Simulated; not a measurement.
# Li4Cu2S4Be4Os4Tb2, PBE: a self-consistent calculation at fixed positions

Program: an electronic-structure code (development build), plane waves with its own PAW datasets. The cell is a stack of two films. It was generated, and needn't be a real material.

## Input

Lengths are in Å, energies in eV and positions fractional. Keys for the starting density, mixing and convergence are left out.

```yaml
crystal:
  lattice:
    - [4.168594, -0.002158, 0.025175]
    - [-2.087572, 6.232681, 0.010617]
    - [0.075816, 0.046061, 12.404151]
  atoms:
    - { symbol: Li, position: [0.492346, 0.467027, 0.08932] }
    - { symbol: Li, position: [0.654636, 0.778114, 0.337596] }
    - { symbol: Li, position: [0.120322, 0.704175, 0.161158] }
    - { symbol: Li, position: [0.262279, 0.011555, 0.400546] }
    - { symbol: Cu, position: [0.811869, 0.09416, 0.127628] }
    - { symbol: Cu, position: [0.951481, 0.384757, 0.37099] }
    - { symbol: S, position: [0.940255, 0.394322, 0.139382] }
    - { symbol: S, position: [0.111732, 0.691594, 0.382047] }
    - { symbol: S, position: [0.649482, 0.77938, 0.109901] }
    - { symbol: S, position: [0.786266, 0.089808, 0.352189] }
    - { symbol: Be, position: [0.854744, 0.919097, 0.641076] }
    - { symbol: Be, position: [0.98982, 0.221362, 0.870656] }
    - { symbol: Be, position: [0.644741, 0.51085, 0.697891] }
    - { symbol: Be, position: [0.802857, 0.800608, 0.926423] }
    - { symbol: Os, position: [0.035654, 0.297129, 0.728595] }
    - { symbol: Os, position: [0.180157, 0.595062, 0.959496] }
    - { symbol: Os, position: [0.474645, 0.142981, 0.615352] }
    - { symbol: Os, position: [0.607989, 0.434645, 0.842697] }
    - { symbol: Tb, position: [0.170347, 0.549666, 0.552977] }
    - { symbol: Tb, position: [0.332627, 0.867295, 0.784531] }
kpoints:
  mp_grid: { grid: [5, 3, 2], shift: [0.5, 0.5, 0.0] }
magnetization:
  spin_polarized: false
scf:
  occupations: { method: fermi_dirac }
  lower_state_search: "off"
hamiltonian:
  pseudopotentials: { kind: paw }
  xc: pbe
basis:
  ecutwfc: 420
```

## Result

- Free energy: -83459.6738 eV per cell, -4172.9837 eV per atom (its zero depends on the PAW datasets)
- Energy extrapolated to zero smearing: -83458.7942 eV per cell
- Valence electrons: 184
- k-points at the start of the run: 16
- Spin: not polarised

Electrons near each atom are the smooth valence density's integral over a sphere (radii in Å: Li 1.40, Cu 1.40, S 1.32, Be 1.31, Os 1.40, Tb 1.40). The spheres may overlap, only waves up to 11 Å⁻¹ are summed, and the values aren't ionic charges.

| Atom | Electrons |
|---|---|
| Li 1 | 3.92 |
| Li 2 | 3.69 |
| Li 3 | 3.80 |
| Li 4 | 3.62 |
| Cu 5 | 19.38 |
| Cu 6 | 19.69 |
| S 7 | 5.94 |
| S 8 | 6.03 |
| S 9 | 5.78 |
| S 10 | 5.95 |
| Be 11 | 1.76 |
| Be 12 | 3.07 |
| Be 13 | 3.16 |
| Be 14 | 1.93 |
| Os 15 | 15.19 |
| Os 16 | 14.80 |
| Os 17 | 14.73 |
| Os 18 | 15.07 |
| Tb 19 | 17.16 |
| Tb 20 | 17.04 |

Long-wave Fourier components of the smooth valence density, as its integral over the cell times exp(-iG·r), in electrons:

| h k l | d, Å | Re | Im |
|---|---|---|---|
| 0 0 1 | 12.403 | -1.72 | 20.1 |
| 0 1 0 | 6.231 | -23.1 | -17.3 |
| 0 0 2 | 6.202 | -10.6 | -0.80 |
| 0 1 1 | 5.585 | 3.98 | 5.93 |
| 0 1 -1 | 5.552 | 6.14 | 19.0 |
| 0 1 2 | 4.412 | -30.6 | -12.2 |
| 0 1 -2 | 4.379 | -8.10 | 38.2 |
| 0 0 3 | 4.134 | -5.45 | -25.1 |
| 1 -1 0 | 3.954 | -53.9 | 30.1 |
| 1 0 0 | 3.952 | 21.4 | -5.79 |
| 1 0 1 | 3.780 | 22.2 | -10.3 |
| 1 -1 1 | 3.778 | 35.7 | 4.61 |
| 1 -1 -1 | 3.758 | -5.63 | 6.02 |
| 1 0 -1 | 3.750 | -39.9 | 38.5 |

This state isn't known to be the ground state.
